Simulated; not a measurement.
# As2I2O8, PBE: a self-consistent calculation at fixed positions

Program: an electronic-structure code (development build), plane waves with its own PAW datasets. The cell is a known structure type with other elements put in, at an estimated volume. It was generated, and needn't be a real material.

## Input

Lengths are in Å, energies in eV and positions fractional. Keys for the starting density, mixing and convergence are left out.

```yaml
crystal:
  lattice:
    - [2.86095, 4.247676, 0.0]
    - [2.86095, -4.247676, 0.0]
    - [0.0, 0.0, -7.499455]
  atoms:
    - { symbol: As, position: [0.358, 0.642, 0.75] }
    - { symbol: As, position: [0.642, 0.358, 0.25] }
    - { symbol: I, position: [0.0, 0.0, 0.0] }
    - { symbol: I, position: [0.0, 0.0, 0.5] }
    - { symbol: O, position: [0.706, 0.766, 0.75] }
    - { symbol: O, position: [0.294, 0.234, 0.25] }
    - { symbol: O, position: [0.766, 0.706, 0.25] }
    - { symbol: O, position: [0.234, 0.294, 0.75] }
    - { symbol: O, position: [0.246, 0.754, 0.93] }
    - { symbol: O, position: [0.754, 0.246, 0.43] }
    - { symbol: O, position: [0.754, 0.246, 0.07] }
    - { symbol: O, position: [0.246, 0.754, 0.57] }
kpoints:
  mp_grid: { grid: [4, 4, 3], shift: [0.0, 0.0, 0.0] }
magnetization:
  spin_polarized: false
scf:
  occupations: { method: fermi_dirac, width: 0.0749 }
  lower_state_search: "off"
hamiltonian:
  pseudopotentials: { kind: paw }
  xc: pbe
basis:
  ecutwfc: 420
```

## Result

- Free energy: -29261.6780 eV per cell, -2438.4732 eV per atom (its zero depends on the PAW datasets)
- Energy extrapolated to zero smearing: -29261.6354 eV per cell
- Valence electrons: 112
- k-points at the start of the run: 14
- Spin: not polarised

Electrons near each atom are the smooth valence density's integral over a sphere (radii in Å: As 1.40, I 1.40, O 0.95). The spheres may overlap, only waves up to 11 Å⁻¹ are summed, and the values aren't ionic charges.

| Atom | Electrons |
|---|---|
| As 1 | 17.35 |
| As 2 | 17.35 |
| I 3 | 14.84 |
| I 4 | 14.84 |
| O 5 | 5.77 |
| O 6 | 5.77 |
| O 7 | 5.77 |
| O 8 | 5.77 |
| O 9 | 5.80 |
| O 10 | 5.80 |
| O 11 | 5.80 |
| O 12 | 5.80 |

Long-wave Fourier components of the smooth valence density, as its integral over the cell times exp(-iG·r), in electrons:

| h k l | d, Å | Re | Im |
|---|---|---|---|
| 0 1 0 | 4.746 | 9.65 | 0.00 |
| 1 0 0 | 4.746 | 9.65 | 0.00 |
| 1 -1 0 | 4.248 | 18.4 | 0.00 |
| 0 1 1 | 4.010 | -26.7 | 0.00 |
| 0 1 -1 | 4.010 | 26.7 | 0.00 |
| 1 0 1 | 4.010 | 26.7 | 0.00 |
| 1 0 -1 | 4.010 | -26.7 | 0.00 |
| 0 0 2 | 3.750 | -5.97 | 0.00 |
| 1 -1 1 | 3.696 | -28.3 | 0.00 |
| 1 -1 -1 | 3.696 | 28.3 | 0.00 |
| 0 1 2 | 2.942 | 33.5 | 0.00 |
| 0 1 -2 | 2.942 | 33.5 | 0.00 |
| 1 0 2 | 2.942 | 33.5 | 0.00 |
| 1 0 -2 | 2.942 | 33.5 | 0.00 |

This state isn't known to be the ground state.
